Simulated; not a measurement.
# Sr2S2Cu2F2, r2SCAN: a self-consistent calculation at fixed positions

Program: an electronic-structure code (development build), plane waves with its own PAW datasets. The cell matches entry 1528746 of the Crystallography Open Database, at 1.040 times its volume per atom.

## Input

Lengths are in Å, energies in eV and positions fractional. Keys for the starting density, mixing and convergence are left out.

```yaml
crystal:
  lattice:
    - [4.00764188, 0.0, 0.0]
    - [0.0, 4.00764188, 0.0]
    - [0.0, 0.0, 8.77203515]
  atoms:
    - { symbol: Sr, position: [0.25, 0.25, 0.1677] }
    - { symbol: Sr, position: [0.75, 0.75, 0.8323] }
    - { symbol: S, position: [0.25, 0.25, 0.6648] }
    - { symbol: S, position: [0.75, 0.75, 0.3352] }
    - { symbol: Cu, position: [0.25, 0.75, 0.0] }
    - { symbol: Cu, position: [0.75, 0.25, 0.0] }
    - { symbol: F, position: [0.25, 0.75, 0.5] }
    - { symbol: F, position: [0.75, 0.25, 0.5] }
kpoints:
  mp_grid: { grid: [5, 5, 2], shift: [0.5, 0.5, 0.5] }
magnetization:
  spin_polarized: true
scf:
  occupations: { method: gaussian, width: 0.1634 }
hamiltonian:
  pseudopotentials: { kind: paw }
  xc: r2scan
basis:
  ecutwfc: 500
```

## Result

- Free energy: -23795.6889 eV per cell, -2974.4611 eV per atom (its zero depends on the PAW datasets)
- Energy extrapolated to zero smearing: -23795.6726 eV per cell
- Valence electrons: 84
- k-points at the start of the run: 6
- Spin: collinear
- Total spin moment of the cell: about 3.6 μB

Electrons near each atom are the smooth valence density's integral over a sphere (radii in Å: Sr 1.40, S 1.32, Cu 1.40, F 0.96). The spheres may overlap, only waves up to 11 Å⁻¹ are summed, and the values aren't ionic charges. The spin moments are the program's own, from other spheres that don't overlap.

| Atom | Electrons | Spin moment, μB |
|---|---|---|
| Sr 1 | 8.37 | 0.02 |
| Sr 2 | 8.37 | 0.02 |
| S 3 | 4.91 | 0.92 |
| S 4 | 4.91 | 0.92 |
| Cu 5 | 18.73 | 0.06 |
| Cu 6 | 18.73 | 0.06 |
| F 7 | 6.56 | 0.46 |
| F 8 | 6.56 | 0.46 |

Long-wave Fourier components of the smooth valence density, as its integral over the cell times exp(-iG·r), in electrons:

| h k l | d, Å | Re | Im |
|---|---|---|---|
| 0 0 1 | 8.772 | 26.2 | 0.00 |
| 0 0 2 | 4.386 | 35.3 | 0.00 |
| 0 1 1 | 3.645 | -3.97 | 0.00 |
| 0 1 -1 | 3.645 | 3.97 | 0.00 |
| 1 0 1 | 3.645 | -3.97 | 0.00 |
| 1 0 -1 | 3.645 | 3.97 | 0.00 |
| 0 1 2 | 2.959 | -12.1 | 0.00 |
| 0 1 -2 | 2.959 | 12.1 | 0.00 |
| 1 0 2 | 2.959 | -12.1 | 0.00 |
| 1 0 -2 | 2.959 | 12.1 | 0.00 |
| 0 0 3 | 2.924 | 14.0 | 0.00 |
| 1 1 0 | 2.834 | 25.8 | 0.00 |
| 1 -1 0 | 2.834 | -25.8 | 0.00 |
| 1 1 1 | 2.697 | 15.4 | 0.00 |

This state isn't known to be the ground state.
